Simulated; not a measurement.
# KS2In, a composed functional: a self-consistent calculation at fixed positions

Program: an electronic-structure code (development build), plane waves with its own PAW datasets. The cell is a known structure type with other elements put in, then strained and with its atoms displaced. It was generated, and needn't be a real material.

## Input

Lengths are in Å, energies in eV and positions fractional. Keys for the starting density, mixing and convergence are left out.

```yaml
crystal:
  lattice:
    - [3.988101, -0.082737, -0.049622]
    - [-2.065703, 3.460149, 0.00633]
    - [-2.104927, 1.14355, 7.233188]
  atoms:
    - { symbol: K, position: [0.475488, 0.463976, 0.523304] }
    - { symbol: S, position: [0.271288, 0.75946, 0.771277] }
    - { symbol: S, position: [0.722167, 0.252838, 0.215704] }
    - { symbol: In, position: [0.971129, 0.938597, 0.003542] }
kpoints:
  mp_grid: { grid: [5, 5, 3], shift: [0.5, 0.0, 0.0] }
magnetization:
  spin_polarized: false
scf:
  occupations: { method: fermi_dirac }
  lower_state_search: "off"
hamiltonian:
  pseudopotentials: { kind: paw }
  xc: { exchange: { b88: 0.4, pbe: 0.6 }, correlation: pbe }
basis:
  ecutwfc: 420
```

## Result

- Free energy: -8955.2372 eV per cell, -2238.8093 eV per atom (its zero depends on the PAW datasets)
- Energy extrapolated to zero smearing: -8955.2372 eV per cell
- Valence electrons: 34
- k-points at the start of the run: 38
- Spin: not polarised

Electrons near each atom are the smooth valence density's integral over a sphere (radii in Å: K 1.40, S 1.32, In 1.40). The spheres may overlap, only waves up to 11 Å⁻¹ are summed, and the values aren't ionic charges.

| Atom | Electrons |
|---|---|
| K 1 | 7.92 |
| S 2 | 5.29 |
| S 3 | 5.25 |
| In 4 | 11.23 |

Long-wave Fourier components of the smooth valence density, as the integral over the cell of the density times exp(-iG·r), in electrons:

| h k l | d, Å | Re | Im |
|---|---|---|---|
| 0 0 1 | 7.213 | 5.56 | 0.99 |
| 0 0 2 | 3.606 | 7.64 | -2.60 |
| 1 -1 -1 | 3.470 | 2.30 | -1.91 |
| 0 1 0 | 3.381 | 2.30 | 1.82 |
| 1 0 0 | 3.327 | 1.56 | 0.57 |
| 1 -1 0 | 3.320 | 7.25 | -2.43 |
| 1 0 -1 | 3.252 | 6.94 | 3.36 |
| 0 1 1 | 3.247 | 6.94 | 3.28 |
| 1 -1 -2 | 2.964 | 17.3 | -0.21 |
| 0 1 -1 | 2.904 | 16.2 | 4.27 |
| 1 0 1 | 2.833 | 16.4 | 1.45 |
| 1 -1 1 | 2.703 | 0.87 | -0.71 |
| 1 0 -2 | 2.700 | 1.70 | -0.37 |
| 0 1 2 | 2.667 | 0.34 | 2.49 |

This state isn't known to be the ground state.
